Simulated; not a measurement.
# Ti4Cl4O4, PBE +U: a self-consistent calculation at fixed positions

Program: an electronic-structure code (development build), plane waves with its own PAW datasets. The cell matches entry 1538554 of the Crystallography Open Database, at 0.971 times its volume per atom.

## Input

Lengths are in Å, energies in eV and positions fractional. Keys for the starting density, mixing and convergence are left out.

```yaml
crystal:
  lattice:
    - [3.75357513, 0.0, 7.95282542]
    - [0.0, 3.34751555, 0.0]
    - [3.75357513, 0.0, -7.95282542]
  atoms:
    - { symbol: Ti, position: [0.061, 0.5, 0.939] }
    - { symbol: Ti, position: [0.561, 0.5, 0.439] }
    - { symbol: Ti, position: [0.189, 0.0, 0.311] }
    - { symbol: Ti, position: [0.689, 0.0, 0.811] }
    - { symbol: Cl, position: [0.16, 0.0, 0.84] }
    - { symbol: Cl, position: [0.66, 0.0, 0.34] }
    - { symbol: Cl, position: [0.09, 0.5, 0.41] }
    - { symbol: Cl, position: [0.59, 0.5, 0.91] }
    - { symbol: O, position: [0.4675, 0.0, 0.5325] }
    - { symbol: O, position: [0.9675, 0.0, 0.0325] }
    - { symbol: O, position: [0.2825, 0.5, 0.2175] }
    - { symbol: O, position: [0.7825, 0.5, 0.7175] }
kpoints:
  mp_grid: { grid: [3, 5, 3], shift: [0.0, 0.0, 0.0] }
magnetization:
  spin_polarized: true
scf:
  occupations: { method: cold, width: 0.1221 }
hamiltonian:
  pseudopotentials: { kind: paw }
  xc: pbe
  hubbard:
    projectors: all-electron-ortho-atomic
    sites: [{ species: Ti, l: d, u_eff: 1.75 }]
basis:
  ecutwfc: 420
```

## Result

- Free energy: -16598.5129 eV per cell, -1383.2094 eV per atom (its zero depends on the PAW datasets)
- Energy extrapolated to zero smearing: -16598.5129 eV per cell
- Valence electrons: 100
- k-points at the start of the run: 12
- Spin: collinear
- Total spin moment of the cell: about 4.0 μB

Electrons near each atom are the smooth valence density's integral over a sphere (radii in Å: Ti 1.40, Cl 1.28, O 0.95). The spheres may overlap, only waves up to 11 Å⁻¹ are summed, and the values aren't ionic charges. The spin moments are the program's own, from other spheres that don't overlap.

| Atom | Electrons | Spin moment, μB |
|---|---|---|
| Ti 1 | 11.50 | 0.66 |
| Ti 2 | 11.50 | 0.66 |
| Ti 3 | 11.50 | 0.66 |
| Ti 4 | 11.50 | 0.66 |
| Cl 5 | 6.36 | 0.01 |
| Cl 6 | 6.36 | 0.01 |
| Cl 7 | 6.36 | 0.01 |
| Cl 8 | 6.36 | 0.01 |
| O 9 | 5.79 | -0.01 |
| O 10 | 5.79 | -0.01 |
| O 11 | 5.79 | -0.01 |
| O 12 | 5.79 | -0.01 |

Long-wave Fourier components of the smooth valence density, as its integral over the cell times exp(-iG·r), in electrons:

| h k l | d, Å | Re | Im |
|---|---|---|---|
| 1 0 -1 | 7.953 | 41.8 | 0.00 |
| 2 0 -2 | 3.976 | 3.21 | 0.00 |
| 2 0 0 | 3.394 | 0.00 | -29.2 |
| 0 0 2 | 3.394 | 0.00 | 29.2 |
| 1 1 -1 | 3.085 | 0.00 | 14.3 |
| 1 -1 -1 | 3.085 | 0.00 | 14.3 |
| 3 0 -1 | 2.730 | 0.00 | -5.45 |
| 1 0 -3 | 2.730 | 0.00 | -5.45 |
| 3 0 -3 | 2.651 | -0.72 | 0.00 |
| 2 1 -2 | 2.561 | 0.00 | 45.1 |
| 2 -1 -2 | 2.561 | 0.00 | 45.1 |
| 1 1 1 | 2.498 | 1.12 | 0.00 |
| 1 -1 1 | 2.498 | 1.12 | 0.00 |
| 0 1 2 | 2.384 | -7.16 | 0.00 |

This state isn't known to be the ground state.
